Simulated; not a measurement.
# Zn2Sn2Te4, a composed functional: a self-consistent calculation at fixed positions

Program: an electronic-structure code (development build), plane waves with its own PAW datasets. The cell is a known structure type with other elements put in, then strained and with its atoms displaced. It was generated, and needn't be a real material.

## Input

Lengths are in Å, energies in eV and positions fractional. Keys for the starting density, mixing and convergence are left out.

```yaml
crystal:
  lattice:
    - [-3.923502, 4.070458, 3.387672]
    - [4.004287, -3.94642, 3.336509]
    - [4.259081, 4.281999, -3.240954]
  atoms:
    - { symbol: Zn, position: [0.22086, 0.247212, 0.00529] }
    - { symbol: Zn, position: [0.744515, 0.738523, 0.996454] }
    - { symbol: Sn, position: [0.779385, 0.278116, 0.489692] }
    - { symbol: Sn, position: [0.263427, 0.754001, 0.514558] }
    - { symbol: Te, position: [0.663232, 0.165376, 0.864298] }
    - { symbol: Te, position: [0.197276, 0.332608, 0.496999] }
    - { symbol: Te, position: [0.297346, 0.797603, 0.116962] }
    - { symbol: Te, position: [0.81889, 0.706601, 0.486359] }
kpoints:
  mp_grid: { grid: [4, 4, 3], shift: [0.5, 0.0, 0.5] }
magnetization:
  spin_polarized: false
scf:
  occupations: { method: fermi_dirac, width: 0.0878 }
  lower_state_search: "off"
hamiltonian:
  pseudopotentials: { kind: paw }
  xc: { exchange: pbe, correlation: lyp }
basis:
  ecutwfc: 420
```

## Result

- Free energy: -46581.1657 eV per cell, -5822.6457 eV per atom (its zero depends on the PAW datasets)
- Energy extrapolated to zero smearing: -46581.1203 eV per cell
- Valence electrons: 116
- k-points at the start of the run: 24
- Spin: not polarised

Electrons near each atom are the smooth valence density's integral over a sphere (radii in Å: Zn 1.40, Sn 1.40, Te 1.40). The spheres may overlap, only waves up to 11 Å⁻¹ are summed, and the values aren't ionic charges.

| Atom | Electrons |
|---|---|
| Zn 1 | 10.88 |
| Zn 2 | 10.88 |
| Sn 3 | 12.35 |
| Sn 4 | 12.45 |
| Te 5 | 14.10 |
| Te 6 | 14.29 |
| Te 7 | 14.05 |
| Te 8 | 14.18 |

Long-wave Fourier components of the smooth valence density, as its integral over the cell times exp(-iG·r), in electrons:

| h k l | d, Å | Re | Im |
|---|---|---|---|
| 0 0 1 | 6.108 | -10.2 | -0.11 |
| 1 -1 0 | 5.637 | -9.79 | 3.29 |
| 1 0 0 | 5.320 | 1.79 | -1.80 |
| 0 1 0 | 5.264 | -1.80 | 2.63 |
| 1 0 -1 | 5.154 | -1.73 | 2.26 |
| 0 1 -1 | 5.143 | 2.92 | -2.46 |
| 1 -1 1 | 4.164 | 6.07 | -3.02 |
| 1 -1 -1 | 4.121 | 6.83 | 1.43 |
| 1 0 1 | 3.398 | -25.0 | -3.54 |
| 0 1 1 | 3.371 | 26.7 | 2.75 |
| 1 1 -1 | 3.360 | 5.83 | 0.09 |
| 0 1 -2 | 3.277 | -28.6 | 1.84 |
| 1 0 -2 | 3.269 | 33.1 | -1.39 |
| 2 -1 0 | 3.203 | 29.1 | 2.07 |

This state isn't known to be the ground state.
